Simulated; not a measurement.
# Ga3Mg3Pr3, PBE: a self-consistent calculation at fixed positions

Program: an electronic-structure code (development build), plane waves with its own PAW datasets. The cell is a known structure type with other elements put in, then strained and with its atoms displaced. It was generated, and needn't be a real material.

## Input

Lengths are in Å, energies in eV and positions fractional. Keys for the starting density, mixing and convergence are left out.

```yaml
crystal:
  lattice:
    - [3.822509, 6.372209, 0.222277]
    - [-3.76397, 6.338412, 0.182256]
    - [0.024182, 0.141121, 4.418364]
  atoms:
    - { symbol: Ga, position: [0.002994, 0.995901, 0.995517] }
    - { symbol: Ga, position: [0.336046, 0.337519, 0.516644] }
    - { symbol: Ga, position: [0.662663, 0.675786, 0.509089] }
    - { symbol: Mg, position: [0.750523, 0.241455, 0.50213] }
    - { symbol: Mg, position: [0.236244, 0.998602, 0.506599] }
    - { symbol: Mg, position: [0.998582, 0.761092, 0.500271] }
    - { symbol: Pr, position: [0.418205, 0.585895, 0.00527] }
    - { symbol: Pr, position: [0.572553, 0.996764, 0.007454] }
    - { symbol: Pr, position: [1.8e-05, 0.424998, 0.006947] }
kpoints:
  mp_grid: { grid: [3, 3, 4], shift: [0.0, 0.5, 0.0] }
magnetization:
  spin_polarized: false
scf:
  occupations: { method: fermi_dirac }
  lower_state_search: "off"
hamiltonian:
  pseudopotentials: { kind: paw }
  xc: pbe
basis:
  ecutwfc: 420
```

## Result

- Free energy: -37926.1243 eV per cell, -4214.0138 eV per atom (its zero depends on the PAW datasets)
- Energy extrapolated to zero smearing: -37925.3998 eV per cell
- Valence electrons: 108
- k-points at the start of the run: 19
- Spin: not polarised

Electrons near each atom are the smooth valence density's integral over a sphere (radii in Å: Ga 1.40, Mg 1.40, Pr 1.40). The spheres may overlap, only waves up to 11 Å⁻¹ are summed, and the values aren't ionic charges.

| Atom | Electrons |
|---|---|
| Ga 1 | 12.09 |
| Ga 2 | 12.10 |
| Ga 3 | 12.12 |
| Mg 4 | 8.95 |
| Mg 5 | 9.01 |
| Mg 6 | 9.00 |
| Pr 7 | 10.45 |
| Pr 8 | 10.45 |
| Pr 9 | 10.42 |

Long-wave Fourier components of the smooth valence density, as its integral over the cell times exp(-iG·r), in electrons:

| h k l | d, Å | Re | Im |
|---|---|---|---|
| 1 0 0 | 6.536 | 1.26 | -0.71 |
| 0 1 0 | 6.487 | 2.56 | 1.72 |
| 1 1 0 | 6.345 | 2.14 | 0.40 |
| 0 0 1 | 4.412 | -10.1 | 1.49 |
| 1 -1 0 | 3.793 | 14.7 | -1.48 |
| 1 1 1 | 3.735 | 5.29 | -1.14 |
| 1 0 1 | 3.729 | 7.29 | -0.98 |
| 2 1 0 | 3.708 | 14.7 | 0.97 |
| 0 1 1 | 3.689 | 6.29 | 0.28 |
| 1 2 0 | 3.681 | 15.9 | -3.11 |
| 0 1 -1 | 3.608 | 5.37 | 0.37 |
| 1 0 -1 | 3.588 | 5.91 | -0.32 |
| 1 1 -1 | 3.519 | 5.57 | -1.04 |
| 2 0 0 | 3.268 | 6.65 | -1.12 |

This state isn't known to be the ground state.
